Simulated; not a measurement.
# Mn2Y2O6, HSE06: a self-consistent calculation at fixed positions

Program: an electronic-structure code (development build), plane waves with its own PAW datasets. The cell is a known structure type with other elements put in, at an estimated volume. It was generated, and needn't be a real material.

## Input

Lengths are in Å, energies in eV and positions fractional. Keys for the starting density, mixing and convergence are left out.

```yaml
crystal:
  lattice:
    - [2.841895, 4.922304, 0.0]
    - [-2.841895, 4.922304, 0.0]
    - [-2.841895, 1.640764, 4.986742]
  atoms:
    - { symbol: Mn, position: [0.27616, 0.44768, 0.82848] }
    - { symbol: Mn, position: [0.77616, 0.44768, 0.32848] }
    - { symbol: "Y", position: [0.0, 0.0, 0.0] }
    - { symbol: "Y", position: [0.5, 0.0, 0.5] }
    - { symbol: O, position: [0.1235, 0.1558, 0.1902] }
    - { symbol: O, position: [0.7207, 0.9333, 0.1902] }
    - { symbol: O, position: [0.346, 0.5305, 0.1902] }
    - { symbol: O, position: [0.2207, 0.1558, 0.6902] }
    - { symbol: O, position: [0.846, 0.9333, 0.6902] }
    - { symbol: O, position: [0.6235, 0.5305, 0.6902] }
kpoints:
  mp_grid: { grid: [2, 3, 2], shift: [0, 0, 0] }
magnetization:
  spin_polarized: false
scf:
  occupations: { method: fermi_dirac }
hamiltonian:
  pseudopotentials: { kind: paw }
  xc: hse06
basis:
  ecutwfc: 420
```

## Result

The hybrid ran on the mesh above. Its free energy and density were then corrected to a 4×5×4 mesh, by adding the change that a PBE run showed between the two meshes.

- Free energy: -18899.2620 eV per cell, -1889.9262 eV per atom (its zero depends on the PAW datasets)
- Valence electrons: 88
- k-points at the start of the run: 8
- Spin: not polarised

Electrons near each atom are the smooth valence density's integral over a sphere (radii in Å: Mn 1.40, Y 1.40, O 0.95). The spheres may overlap, only waves up to 11 Å⁻¹ are summed, and the values aren't ionic charges.

| Atom | Electrons |
|---|---|
| Mn 1 | 13.56 |
| Mn 2 | 13.56 |
| Y 3 | 9.49 |
| Y 4 | 9.49 |
| O 5 | 5.67 |
| O 6 | 5.67 |
| O 7 | 5.67 |
| O 8 | 5.67 |
| O 9 | 5.67 |
| O 10 | 5.67 |

Long-wave Fourier components of the smooth valence density, as its integral over the cell times exp(-iG·r), in electrons:

| h k l | d, Å | Re | Im |
|---|---|---|---|
| 0 1 0 | 4.112 | -2.96 | -10.1 |
| 1 0 -1 | 4.112 | -2.96 | -10.1 |
| 1 1 1 | 4.112 | -2.96 | 10.1 |
| 0 1 2 | 2.978 | 22.0 | -13.9 |
| 1 0 1 | 2.978 | 22.0 | -13.9 |
| 1 1 -1 | 2.978 | 22.0 | 13.9 |
| 1 2 1 | 2.842 | 17.7 | 0.00 |
| 1 -1 -1 | 2.842 | 17.7 | 0.00 |
| 2 1 0 | 2.842 | 17.7 | 0.00 |
| 0 0 2 | 2.493 | -18.7 | -0.86 |
| 1 2 0 | 2.469 | -16.4 | 6.48 |
| 2 1 1 | 2.469 | -16.4 | -6.48 |
| 2 1 -1 | 2.469 | 16.4 | -6.48 |
| 1 2 2 | 2.469 | 16.4 | 6.48 |

This state isn't known to be the ground state.
